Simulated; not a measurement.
# Ti3Pt6Ni, r2SCANh: a self-consistent calculation at fixed positions

Program: an electronic-structure code (development build), plane waves with its own PAW datasets. The cell is a known structure type with other elements put in, at an estimated volume. It was generated, and needn't be a real material.

## Input

Lengths are in Å, energies in eV and positions fractional. Keys for the starting density, mixing and convergence are left out.

```yaml
crystal:
  lattice:
    - [5.516086, 0.0, 0.0]
    - [-2.758043, 4.777072, 0.0]
    - [-2.758043, 1.592357, 5.309702]
  atoms:
    - { symbol: Ti, position: [0.337, 0.663, 0.011] }
    - { symbol: Ti, position: [0.663, 0.337, 0.989] }
    - { symbol: Pt, position: [0.583, 0.76, 0.741] }
    - { symbol: Pt, position: [0.24, 0.082, 0.741] }
    - { symbol: Pt, position: [0.918, 0.417, 0.741] }
    - { symbol: Pt, position: [0.417, 0.24, 0.259] }
    - { symbol: Pt, position: [0.76, 0.918, 0.259] }
    - { symbol: Pt, position: [0.082, 0.583, 0.259] }
    - { symbol: Ti, position: [0.0, 0.0, 0.0] }
    - { symbol: Ni, position: [0.5, 0.5, 0.5] }
kpoints:
  mp_grid: { grid: [2, 2, 2], shift: [0, 0, 0] }
magnetization:
  spin_polarized: false
scf:
  occupations: { method: fermi_dirac }
hamiltonian:
  pseudopotentials: { kind: paw }
  xc: r2scanh
basis:
  ecutwfc: 500
```

## Result

The hybrid ran on the mesh above. Its free energy and density were then corrected to a 4×4×4 mesh, by adding the change that an r2SCAN run showed between the two meshes.

- Free energy: -88564.2055 eV per cell, -8856.4205 eV per atom (its zero depends on the PAW datasets)
- Valence electrons: 162
- k-points at the start of the run: 4
- Spin: not polarised

Electrons near each atom are the smooth valence density's integral over a sphere (radii in Å: Ti 1.40, Pt 1.40, Ni 1.38). The spheres may overlap, only waves up to 11 Å⁻¹ are summed, and the values aren't ionic charges.

| Atom | Electrons |
|---|---|
| Ti 1 | 12.50 |
| Ti 2 | 12.50 |
| Pt 3 | 17.55 |
| Pt 4 | 17.55 |
| Pt 5 | 17.55 |
| Pt 6 | 17.55 |
| Pt 7 | 17.55 |
| Pt 8 | 17.55 |
| Ti 9 | 12.70 |
| Ni 10 | 19.27 |

Long-wave Fourier components of the smooth valence density, as its integral over the cell times exp(-iG·r), in electrons:

| h k l | d, Å | Re | Im |
|---|---|---|---|
| 0 0 1 | 5.310 | 8.65 | 0.00 |
| 0 1 0 | 4.576 | -14.3 | 0.00 |
| 1 0 0 | 4.576 | -14.3 | 0.00 |
| 1 -1 -1 | 4.576 | -14.3 | 0.00 |
| 1 -1 0 | 4.097 | 15.8 | 0.00 |
| 1 0 -1 | 4.097 | 15.8 | 0.00 |
| 0 1 1 | 4.097 | 15.8 | 0.00 |
| 0 1 -1 | 3.059 | 12.7 | 0.00 |
| 1 0 1 | 3.059 | 12.7 | 0.00 |
| 1 -1 -2 | 3.059 | 12.7 | 0.00 |
| 1 1 0 | 2.758 | 3.60 | 0.00 |
| 1 -2 -1 | 2.758 | 3.60 | 0.00 |
| 2 -1 -1 | 2.758 | 3.60 | 0.00 |
| 0 0 2 | 2.655 | -25.2 | 0.00 |

This state isn't known to be the ground state.
